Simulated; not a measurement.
# Cs2SeI6, a composed functional: a self-consistent calculation at fixed positions

Program: an electronic-structure code (development build), plane waves with its own PAW datasets. The cell is a known structure type with other elements put in, then strained and with its atoms displaced. It was generated, and needn't be a real material.

## Input

Lengths are in Å, energies in eV and positions fractional. Keys for the starting density, mixing and convergence are left out.

```yaml
crystal:
  lattice:
    - [0.084162, 5.926846, 5.907779]
    - [5.945794, 0.00933, 5.982611]
    - [5.952249, 6.008133, 0.002875]
  atoms:
    - { symbol: Cs, position: [0.279295, 0.193182, 0.264412] }
    - { symbol: Cs, position: [0.755845, 0.738795, 0.760228] }
    - { symbol: Se, position: [0.951307, 0.033112, 0.02086] }
    - { symbol: I, position: [0.75284, 0.17456, 0.238693] }
    - { symbol: I, position: [0.20469, 0.711518, 0.263309] }
    - { symbol: I, position: [0.243113, 0.762727, 0.761005] }
    - { symbol: I, position: [0.740562, 0.264392, 0.745182] }
    - { symbol: I, position: [0.298359, 0.237795, 0.761924] }
    - { symbol: I, position: [0.757619, 0.750365, 0.233942] }
kpoints:
  mp_grid: { grid: [3, 3, 3], shift: [0.0, 0.5, 0.5] }
magnetization:
  spin_polarized: false
scf:
  occupations: { method: fermi_dirac }
  lower_state_search: "off"
hamiltonian:
  pseudopotentials: { kind: paw }
  xc: { exchange: { rpw86: 0.42, slater: 0.58 }, correlation: lda }
basis:
  ecutwfc: 420
```

## Result

- Free energy: -61518.7365 eV per cell, -6835.4152 eV per atom (its zero depends on the PAW datasets)
- Energy extrapolated to zero smearing: -61518.6942 eV per cell
- Valence electrons: 136
- k-points at the start of the run: 14
- Spin: not polarised

Electrons near each atom are the smooth valence density's integral over a sphere (radii in Å: Cs 1.40, Se 1.40, I 1.40). The spheres may overlap, only waves up to 11 Å⁻¹ are summed, and the values aren't ionic charges.

| Atom | Electrons |
|---|---|
| Cs 1 | 6.66 |
| Cs 2 | 6.66 |
| Se 3 | 15.13 |
| I 4 | 15.37 |
| I 5 | 15.04 |
| I 6 | 15.07 |
| I 7 | 15.01 |
| I 8 | 15.02 |
| I 9 | 15.03 |

Long-wave Fourier components of the smooth valence density, as its integral over the cell times exp(-iG·r), in electrons:

| h k l | d, Å | Re | Im |
|---|---|---|---|
| 1 1 1 | 6.893 | 24.2 | 3.80 |
| 0 0 1 | 6.888 | 17.3 | -1.51 |
| 0 1 0 | 6.878 | 20.5 | -1.01 |
| 1 0 0 | 6.764 | 13.3 | 5.35 |
| 1 0 1 | 5.962 | 29.7 | -3.60 |
| 1 1 0 | 5.943 | 27.3 | 16.8 |
| 0 1 1 | 5.906 | 31.9 | -8.90 |
| 0 1 -1 | 4.235 | -3.74 | 3.42 |
| 1 1 2 | 4.229 | -1.08 | -15.2 |
| 1 2 1 | 4.217 | -0.42 | 0.03 |
| 2 1 1 | 4.184 | 0.22 | 5.98 |
| 1 -1 0 | 4.164 | -4.66 | -0.09 |
| 1 0 -1 | 4.162 | -4.64 | 14.4 |
| 1 0 2 | 3.614 | 22.2 | -0.61 |

This state isn't known to be the ground state.
